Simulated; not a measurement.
# La2Co2O6, a composed functional +U: a self-consistent calculation at fixed positions

Program: an electronic-structure code (development build), plane waves with its own PAW datasets. The cell is a known structure type with other elements put in, at an estimated volume. It was generated, and needn't be a real material.

## Input

Lengths are in Å, energies in eV and positions fractional. Keys for the starting density, mixing and convergence are left out.

```yaml
crystal:
  lattice:
    - [2.783212, 1.606887, 4.510462]
    - [-2.783212, 1.606887, 4.510462]
    - [0.0, -3.213774, 4.510462]
  atoms:
    - { symbol: La, position: [0.25, 0.25, 0.25] }
    - { symbol: La, position: [0.75, 0.75, 0.75] }
    - { symbol: Co, position: [0.0, 0.0, 0.0], spin: 3.0 }
    - { symbol: Co, position: [0.5, 0.5, 0.5], spin: 3.0 }
    - { symbol: O, position: [0.30786, 0.19204, 0.75] }
    - { symbol: O, position: [0.75, 0.30786, 0.19204] }
    - { symbol: O, position: [0.19204, 0.75, 0.30786] }
    - { symbol: O, position: [0.69214, 0.80796, 0.25] }
    - { symbol: O, position: [0.25, 0.69214, 0.80796] }
    - { symbol: O, position: [0.80796, 0.25, 0.69214] }
kpoints:
  mp_grid: { grid: [4, 4, 4], shift: [0.5, 0.5, 0.5] }
magnetization:
  spin_polarized: true
scf:
  occupations: { method: cold, width: 0.2012 }
hamiltonian:
  pseudopotentials: { kind: paw }
  xc:
    exchange: { pbe: { weight: 1.0, kappa: 1.099, mu: 0.1278 } }
    correlation: pbesol
  hubbard:
    projectors: all-electron-ortho-atomic
    sites: [{ species: Co, l: d, u_eff: 5.14 }]
basis:
  ecutwfc: 420
```

## Result

- Free energy: -25899.1475 eV per cell, -2589.9147 eV per atom (its zero depends on the PAW datasets)
- Energy extrapolated to zero smearing: -25899.1479 eV per cell
- Valence electrons: 92
- k-points at the start of the run: 32 (the crystal's symmetry wasn't imposed)
- Spin: collinear
- Total spin moment of the cell: about 4.0 μB

Electrons near each atom are the smooth valence density's integral over a sphere (radii in Å: La 1.40, Co 1.39, O 0.95). The spheres may overlap, only waves up to 11 Å⁻¹ are summed, and the values aren't ionic charges. The spin moments are the program's own, from other spheres that don't overlap.

| Atom | Electrons | Spin moment, μB |
|---|---|---|
| La 1 | 8.14 | 0.01 |
| La 2 | 8.14 | 0.01 |
| Co 3 | 17.12 | 2.12 |
| Co 4 | 17.12 | 2.13 |
| O 5 | 5.64 | -0.09 |
| O 6 | 5.64 | -0.10 |
| O 7 | 5.64 | -0.10 |
| O 8 | 5.64 | -0.09 |
| O 9 | 5.64 | -0.10 |
| O 10 | 5.64 | -0.10 |

Long-wave Fourier components of the smooth valence density, as its integral over the cell times exp(-iG·r), in electrons:

| h k l | d, Å | Re | Im |
|---|---|---|---|
| 1 0 0 | 4.541 | 0.02 | 0.00 |
| 0 1 1 | 3.926 | 24.9 | 0.00 |
| 1 0 1 | 3.926 | 24.9 | 0.00 |
| 1 1 0 | 3.926 | 24.9 | 0.00 |
| 1 -1 0 | 2.783 | 21.2 | 0.00 |
| 0 1 -1 | 2.783 | 21.2 | 0.00 |
| 1 0 -1 | 2.783 | 21.2 | 0.00 |
| 1 2 1 | 2.769 | 23.3 | 0.00 |
| 2 1 1 | 2.769 | 23.4 | 0.00 |
| 1 1 2 | 2.769 | 23.3 | 0.00 |
| 1 -1 1 | 2.373 | 0.06 | 0.00 |
| 1 -1 -1 | 2.373 | 0.08 | 0.00 |
| 0 2 1 | 2.369 | 10.2 | 0.00 |
| 2 0 1 | 2.369 | -10.2 | 0.00 |

This state isn't known to be the ground state.
